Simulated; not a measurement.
# NH3, r2SCAN: a self-consistent calculation at fixed positions

Program: an electronic-structure code (development build), plane waves with its own PAW datasets. The system is an isolated atom, molecule or cluster in a periodic box.

## Input

Lengths are in Å, energies in eV and positions fractional. Keys for the starting density, mixing and convergence are left out.

```yaml
crystal:
  lattice:
    - [11.104659, 0.0, 0.0]
    - [0.0, 11.893182, 0.0]
    - [0.0, 0.0, 12.040625]
  atoms:
    - { symbol: "N", position: [0.528751839, 0.479377521, 0.511068803] }
    - { symbol: H, position: [0.502699853, 0.559995783, 0.511333932] }
    - { symbol: H, position: [0.471248161, 0.440004217, 0.565383821] }
    - { symbol: H, position: [0.504470348, 0.44981942, 0.434616179] }
kpoints:
  mp_grid: { grid: [1, 1, 1], shift: [0.0, 0.0, 0.0] }
magnetization:
  spin_polarized: false
scf:
  occupations: { method: fermi_dirac }
  lower_state_search: "off"
hamiltonian:
  pseudopotentials: { kind: paw }
  xc: r2scan
basis:
  ecutwfc: 500
```

## Result

- Free energy: -433.6436 eV per cell, -108.4109 eV per atom (its zero depends on the PAW datasets)
- Energy extrapolated to zero smearing: -433.6436 eV per cell
- Valence electrons: 8
- k-points at the start of the run: 1
- Spin: not polarised

Electrons near each atom are the smooth valence density's integral over a sphere (radii in Å: N 1.02, H 0.66). The spheres may overlap, only waves up to 11 Å⁻¹ are summed, and the values aren't ionic charges.

| Atom | Electrons |
|---|---|
| N 1 | 5.45 |
| H 2 | 1.00 |
| H 3 | 0.95 |
| H 4 | 0.96 |

Long-wave Fourier components of the smooth valence density, as its integral over the cell times exp(-iG·r), in electrons:

| h k l | d, Å | Re | Im |
|---|---|---|---|
| 0 0 1 | 12.041 | -7.64 | 0.44 |
| 0 1 0 | 11.893 | -7.59 | -0.95 |
| 1 0 0 | 11.105 | -7.59 | 0.91 |
| 0 1 1 | 8.461 | 7.30 | 0.47 |
| 0 1 -1 | 8.461 | 7.21 | 1.30 |
| 1 0 1 | 8.163 | 7.23 | -1.29 |
| 1 0 -1 | 8.163 | 7.28 | -0.47 |
| 1 1 0 | 8.117 | 7.30 | 0.02 |
| 1 -1 0 | 8.117 | 7.12 | -1.77 |
| 1 1 1 | 6.730 | -7.00 | 0.40 |
| 1 1 -1 | 6.730 | -6.96 | -0.36 |
| 1 -1 1 | 6.730 | -6.73 | 2.08 |
| 1 -1 -1 | 6.730 | -6.88 | 1.29 |
| 0 0 2 | 6.020 | 6.67 | -0.81 |

This state isn't known to be the ground state.
